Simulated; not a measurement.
# Y2Li2F8, r2SCAN: a self-consistent calculation at fixed positions

Program: an electronic-structure code (development build), plane waves with its own PAW datasets. The cell matches entry 1531438 of the Crystallography Open Database, at 0.988 times its volume per atom.

## Input

Lengths are in Å, energies in eV and positions fractional. Keys for the starting density, mixing and convergence are left out.

```yaml
crystal:
  lattice:
    - [-0.438092, 0.0, 4.741381]
    - [5.021331, 0.0, 0.0]
    - [2.29162, 5.18776, 2.370691]
  atoms:
    - { symbol: "Y", position: [0.121, 0.371, 0.758] }
    - { symbol: "Y", position: [0.879, 0.629, 0.242] }
    - { symbol: Li, position: [0.638, 0.888, 0.724] }
    - { symbol: Li, position: [0.362, 0.112, 0.276] }
    - { symbol: F, position: [0.8398, 0.6408, 0.5924] }
    - { symbol: F, position: [0.5678, 0.2668, 0.5924] }
    - { symbol: F, position: [0.1602, 0.3592, 0.4076] }
    - { symbol: F, position: [0.4322, 0.7332, 0.4076] }
    - { symbol: F, position: [0.7243, 0.3983, 0.0634] }
    - { symbol: F, position: [0.2123, 0.0383, 0.0634] }
    - { symbol: F, position: [0.2757, 0.6017, 0.9366] }
    - { symbol: F, position: [0.7877, 0.9617, 0.9366] }
kpoints:
  mp_grid: { grid: [4, 4, 4], shift: [0.5, 0.5, 0.0] }
magnetization:
  spin_polarized: false
scf:
  occupations: { method: fermi_dirac }
  lower_state_search: "off"
hamiltonian:
  pseudopotentials: { kind: paw }
  xc: r2scan
basis:
  ecutwfc: 500
```

## Result

- Free energy: -14630.7474 eV per cell, -1219.2290 eV per atom (its zero depends on the PAW datasets)
- Energy extrapolated to zero smearing: -14630.7474 eV per cell
- Valence electrons: 84
- k-points at the start of the run: 20
- Spin: not polarised

Electrons near each atom are the smooth valence density's integral over a sphere (radii in Å: Y 1.40, Li 1.40, F 0.96). The spheres may overlap, only waves up to 11 Å⁻¹ are summed, and the values aren't ionic charges.

| Atom | Electrons |
|---|---|
| Y 1 | 9.31 |
| Y 2 | 9.31 |
| Li 3 | 4.20 |
| Li 4 | 4.20 |
| F 5 | 6.84 |
| F 6 | 6.84 |
| F 7 | 6.84 |
| F 8 | 6.84 |
| F 9 | 6.84 |
| F 10 | 6.84 |
| F 11 | 6.84 |
| F 12 | 6.84 |

Long-wave Fourier components of the smooth valence density, as the integral over the cell of the density times exp(-iG·r), in electrons:

| h k l | d, Å | Re | Im |
|---|---|---|---|
| 0 0 1 | 5.188 | 2.33 | 0.00 |
| 0 1 1 | 4.504 | 14.1 | 0.00 |
| 0 1 0 | 4.504 | -14.1 | 0.00 |
| 1 0 0 | 4.312 | 3.74 | 0.00 |
| 1 0 1 | 4.312 | 3.74 | 0.00 |
| 1 -1 1 | 2.963 | -10.3 | 0.00 |
| 1 -1 -1 | 2.963 | 10.3 | 0.00 |
| 0 1 2 | 2.844 | -4.89 | 0.00 |
| 0 1 -1 | 2.844 | 4.89 | 0.00 |
| 1 0 2 | 2.794 | 8.17 | 0.00 |
| 1 0 -1 | 2.794 | 8.17 | 0.00 |
| 1 1 2 | 2.780 | 10.9 | 0.00 |
| 1 1 0 | 2.780 | -10.9 | 0.00 |
| 0 0 2 | 2.594 | 10.3 | 0.00 |

This state isn't known to be the ground state.
